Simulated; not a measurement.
# NiF6Pt, r2SCAN: a self-consistent calculation at fixed positions

Program: an electronic-structure code (development build), plane waves with its own PAW datasets. The cell is strained, with displaced atoms. It was generated, and needn't be a real material.

## Input

Lengths are in Å, energies in eV and positions fractional. Keys for the starting density, mixing and convergence are left out.

```yaml
crystal:
  lattice:
    - [4.918467, -0.025968, 0.014072]
    - [-2.481722, 4.325936, 0.015515]
    - [-2.453714, 1.47472, 4.566959]
  atoms:
    - { symbol: Ni, position: [0.499261, 0.488828, 0.507737] }
    - { symbol: F, position: [0.231761, 0.107665, 0.754524] }
    - { symbol: F, position: [0.899226, 0.373623, 0.745124] }
    - { symbol: F, position: [0.63958, 0.747541, 0.766147] }
    - { symbol: F, position: [0.749787, 0.885509, 0.240526] }
    - { symbol: F, position: [0.127963, 0.628277, 0.237329] }
    - { symbol: F, position: [0.372951, 0.248637, 0.240375] }
    - { symbol: Pt, position: [0.999703, 0.997993, 0.996604] }
kpoints:
  mp_grid: { grid: [5, 5, 4], shift: [0.0, 0.0, 0.0] }
magnetization:
  spin_polarized: true
  magnetic_field: 21.2
scf:
  occupations: { method: fermi_dirac }
hamiltonian:
  pseudopotentials: { kind: paw }
  xc: r2scan
basis:
  ecutwfc: 500
```

## Result

- Free energy: -23237.3989 eV per cell, -2904.6749 eV per atom (its zero depends on the PAW datasets)
- Energy extrapolated to zero smearing: -23237.3989 eV per cell
- Valence electrons: 78
- k-points at the start of the run: 51
- Spin: collinear
- Total spin moment of the cell: about 2.0 μB

Electrons near each atom are the smooth valence density's integral over a sphere (radii in Å: Ni 1.38, F 0.96, Pt 1.40). The spheres may overlap, only waves up to 11 Å⁻¹ are summed, and the values aren't ionic charges. The spin moments are the program's own, from other spheres that don't overlap.

| Atom | Electrons | Spin moment, μB |
|---|---|---|
| Ni 1 | 17.62 | 1.70 |
| F 2 | 6.84 | 0.03 |
| F 3 | 6.79 | 0.03 |
| F 4 | 6.81 | 0.03 |
| F 5 | 6.78 | 0.03 |
| F 6 | 6.78 | 0.03 |
| F 7 | 6.78 | 0.03 |
| Pt 8 | 18.05 | 0.03 |

Long-wave Fourier components of the smooth valence density, as its integral over the cell times exp(-iG·r), in electrons:

| h k l | d, Å | Re | Im |
|---|---|---|---|
| 0 0 1 | 4.566 | 0.33 | 1.00 |
| 0 1 0 | 4.101 | -1.02 | -0.62 |
| 1 -1 -1 | 4.096 | -0.84 | -0.71 |
| 1 0 0 | 4.074 | -0.19 | -0.47 |
| 0 1 1 | 3.667 | 31.1 | 1.53 |
| 1 -1 0 | 3.637 | 31.7 | -0.28 |
| 1 0 -1 | 3.597 | 30.6 | -1.24 |
| 1 0 1 | 2.681 | 17.7 | 1.09 |
| 1 -1 -2 | 2.677 | 18.1 | -1.99 |
| 0 1 -1 | 2.668 | 18.5 | 2.18 |
| 1 -2 -1 | 2.494 | 6.24 | -0.21 |
| 1 1 0 | 2.471 | 7.40 | 0.81 |
| 2 -1 -1 | 2.459 | 8.00 | 0.28 |
| 0 1 2 | 2.324 | -4.90 | 1.17 |

This state isn't known to be the ground state.
